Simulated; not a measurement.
# Na4Hg3Li, r2SCAN: a self-consistent calculation at fixed positions

Program: an electronic-structure code (development build), plane waves with its own PAW datasets. The cell is a crystal's, with a point defect. It was generated, and needn't be a real material.

## Input

Lengths are in Å, energies in eV and positions fractional. Keys for the starting density, mixing and convergence are left out.

```yaml
crystal:
  lattice:
    - [3.599029, 5.340053, -0.057654]
    - [3.507275, -5.278912, 0.032851]
    - [0.017972, 0.043701, -5.076068]
  atoms:
    - { symbol: Na, position: [0.431907, 0.696517, 0.712035] }
    - { symbol: Na, position: [0.675607, 0.433094, 0.24088] }
    - { symbol: Hg, position: [0.251222, 0.072706, 0.81768] }
    - { symbol: Hg, position: [0.699243, 0.879006, 0.21937] }
    - { symbol: Li, position: [0.107472, 0.259652, 0.183565] }
    - { symbol: Hg, position: [0.875329, 0.728418, 0.765589] }
    - { symbol: Na, position: [0.775087, 0.15053, 0.742248] }
    - { symbol: Na, position: [0.183193, 0.797636, 0.211542] }
kpoints:
  mp_grid: { grid: [3, 3, 4], shift: [0.0, 0.0, 0.0] }
magnetization:
  spin_polarized: false
scf:
  occupations: { method: fermi_dirac }
  lower_state_search: "off"
hamiltonian:
  pseudopotentials: { kind: paw }
  xc: r2scan
basis:
  ecutwfc: 500
```

## Result

- Free energy: -47643.3118 eV per cell, -5955.4140 eV per atom (its zero depends on the PAW datasets)
- Energy extrapolated to zero smearing: -47643.2460 eV per cell
- Valence electrons: 99
- k-points at the start of the run: 19
- Spin: not polarised

Electrons near each atom are the smooth valence density's integral over a sphere (radii in Å: Na 1.40, Hg 1.40, Li 1.40). The spheres may overlap, only waves up to 11 Å⁻¹ are summed, and the values aren't ionic charges.

| Atom | Electrons |
|---|---|
| Na 1 | 8.35 |
| Na 2 | 8.31 |
| Hg 3 | 18.71 |
| Hg 4 | 18.67 |
| Li 5 | 2.58 |
| Hg 6 | 18.73 |
| Na 7 | 8.33 |
| Na 8 | 8.40 |

Long-wave Fourier components of the smooth valence density, as its integral over the cell times exp(-iG·r), in electrons:

| h k l | d, Å | Re | Im |
|---|---|---|---|
| 1 0 0 | 5.952 | 2.27 | 14.5 |
| 0 1 0 | 5.859 | 23.0 | 24.7 |
| 1 -1 0 | 5.308 | 14.4 | -11.2 |
| 0 0 1 | 5.075 | 12.9 | 13.4 |
| 1 0 1 | 3.892 | 14.4 | 4.84 |
| 0 1 -1 | 3.843 | 5.30 | -6.07 |
| 1 0 -1 | 3.833 | -8.81 | -12.4 |
| 0 1 1 | 3.829 | 10.3 | 6.00 |
| 1 -1 1 | 3.700 | 18.4 | -0.36 |
| 1 -1 -1 | 3.638 | -9.66 | -13.2 |
| 1 1 0 | 3.553 | -7.77 | -4.45 |
| 2 -1 0 | 3.190 | -12.5 | -9.03 |
| 1 -2 0 | 3.146 | 5.98 | -1.54 |
| 2 0 0 | 2.976 | -32.1 | 0.27 |

This state isn't known to be the ground state.
